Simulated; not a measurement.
# Tm4Hg4, PBE: a self-consistent calculation at fixed positions

Program: an electronic-structure code (development build), plane waves with its own PAW datasets. The cell is disordered. It was generated, and needn't be a real material.

## Input

Lengths are in Å, energies in eV and positions fractional. Keys for the starting density, mixing and convergence are left out.

```yaml
crystal:
  lattice:
    - [6.455619, 0.112796, 0.521981]
    - [-0.627808, 4.504868, 0.386028]
    - [-0.409108, 0.160639, 7.123314]
  atoms:
    - { symbol: Tm, position: [0.30919, 0.630471, 0.381518] }
    - { symbol: Tm, position: [0.884935, 0.636441, 0.132113] }
    - { symbol: Tm, position: [0.875189, 0.212467, 0.803019] }
    - { symbol: Tm, position: [0.392596, 0.331764, 0.8072] }
    - { symbol: Hg, position: [0.157632, 0.162908, 0.167789] }
    - { symbol: Hg, position: [0.488138, 0.805874, 0.022879] }
    - { symbol: Hg, position: [0.710396, 0.84268, 0.515421] }
    - { symbol: Hg, position: [0.146486, 0.060757, 0.53579] }
kpoints:
  mp_grid: { grid: [3, 4, 3], shift: [0.0, 0.5, 0.0] }
magnetization:
  spin_polarized: false
scf:
  occupations: { method: fermi_dirac }
  lower_state_search: "off"
hamiltonian:
  pseudopotentials: { kind: paw }
  xc: pbe
basis:
  ecutwfc: 420
```

## Result

- Free energy: -106898.8253 eV per cell, -13362.3532 eV per atom (its zero depends on the PAW datasets)
- Energy extrapolated to zero smearing: -106898.1120 eV per cell
- Valence electrons: 172
- k-points at the start of the run: 18
- Spin: not polarised

Electrons near each atom are the smooth valence density's integral over a sphere (radii in Å: Tm 1.40, Hg 1.40). The spheres may overlap, only waves up to 11 Å⁻¹ are summed, and the values aren't ionic charges.

| Atom | Electrons |
|---|---|
| Tm 1 | 21.14 |
| Tm 2 | 20.95 |
| Tm 3 | 20.98 |
| Tm 4 | 21.00 |
| Hg 5 | 18.88 |
| Hg 6 | 18.77 |
| Hg 7 | 18.63 |
| Hg 8 | 18.91 |

Long-wave Fourier components of the smooth valence density, as the integral over the cell of the density times exp(-iG·r), in electrons:

| h k l | d, Å | Re | Im |
|---|---|---|---|
| 0 0 1 | 7.085 | 4.17 | -2.81 |
| 1 0 0 | 6.432 | 4.85 | -17.2 |
| 1 0 1 | 4.853 | -18.5 | 0.21 |
| 1 0 -1 | 4.677 | 11.7 | 21.5 |
| 0 1 0 | 4.504 | 7.41 | 2.05 |
| 0 1 1 | 4.022 | 27.7 | -2.07 |
| 1 -1 0 | 3.910 | 31.4 | 24.4 |
| 0 1 -1 | 3.613 | -52.5 | -19.6 |
| 1 -1 -1 | 3.545 | -4.61 | -14.4 |
| 0 0 2 | 3.542 | 6.36 | -3.08 |
| 1 1 0 | 3.502 | -8.65 | -18.5 |
| 1 -1 1 | 3.313 | -18.1 | -6.93 |
| 1 1 1 | 3.289 | -27.1 | 6.98 |
| 2 0 0 | 3.216 | -13.7 | 30.4 |

This state isn't known to be the ground state. Spin polarisation was switched off, and a magnetic state may lie much lower.
